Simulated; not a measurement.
# O3CrCe, PBE: a self-consistent calculation at fixed positions

Program: an electronic-structure code (development build), plane waves with its own PAW datasets. The cell is strained, with displaced atoms. It was generated, and needn't be a real material.

## Input

Lengths are in Å, energies in eV and positions fractional. Keys for the starting density, mixing and convergence are left out.

```yaml
crystal:
  lattice:
    - [3.960749, -0.035669, -0.077416]
    - [-0.035669, 3.823213, -0.037856]
    - [-0.077416, -0.037856, 4.004541]
  atoms:
    - { symbol: O, position: [0.510612, 0.482208, 0.993952] }
    - { symbol: O, position: [0.979183, 0.459195, 0.504182] }
    - { symbol: O, position: [0.503415, 0.043814, 0.480008] }
    - { symbol: Cr, position: [0.491826, 0.511438, 0.457204] }
    - { symbol: Ce, position: [0.980754, 0.029493, 0.020762] }
kpoints:
  mp_grid: { grid: [5, 5, 5], shift: [0.0, 0.0, 0.0] }
magnetization:
  spin_polarized: false
scf:
  occupations: { method: fermi_dirac }
  lower_state_search: "off"
hamiltonian:
  pseudopotentials: { kind: paw }
  xc: pbe
basis:
  ecutwfc: 420
```

## Result

- Free energy: -11659.8630 eV per cell, -2331.9726 eV per atom (its zero depends on the PAW datasets)
- Energy extrapolated to zero smearing: -11659.6999 eV per cell
- Valence electrons: 44
- k-points at the start of the run: 63
- Spin: not polarised

Electrons near each atom are the smooth valence density's integral over a sphere (radii in Å: O 0.95, Cr 1.40, Ce 1.40). The spheres may overlap, only waves up to 11 Å⁻¹ are summed, and the values aren't ionic charges.

| Atom | Electrons |
|---|---|
| O 1 | 5.69 |
| O 2 | 5.68 |
| O 3 | 5.72 |
| Cr 4 | 14.56 |
| Ce 5 | 9.23 |

Long-wave Fourier components of the smooth valence density, as the integral over the cell of the density times exp(-iG·r), in electrons:

| h k l | d, Å | Re | Im |
|---|---|---|---|
| 0 0 1 | 4.002 | -8.94 | -4.11 |
| 1 0 0 | 3.958 | -9.35 | 1.37 |
| 0 1 0 | 3.822 | -9.40 | -3.67 |
| 1 0 -1 | 2.871 | 8.61 | -1.76 |
| 0 1 -1 | 2.792 | 8.31 | -0.65 |
| 1 -1 0 | 2.776 | 8.44 | 1.02 |
| 1 0 1 | 2.760 | 8.04 | 2.88 |
| 0 1 1 | 2.737 | 8.04 | 1.46 |
| 1 1 0 | 2.724 | 8.85 | -0.61 |
| 1 1 -1 | 2.296 | 5.45 | 2.36 |
| 1 -1 -1 | 2.295 | 5.45 | 1.54 |
| 1 -1 1 | 2.267 | 5.81 | -2.18 |
| 1 1 1 | 2.210 | 5.18 | -1.35 |
| 0 0 2 | 2.001 | 16.1 | 3.81 |

This state isn't known to be the ground state. Spin polarisation was switched off, and a magnetic state may lie much lower.
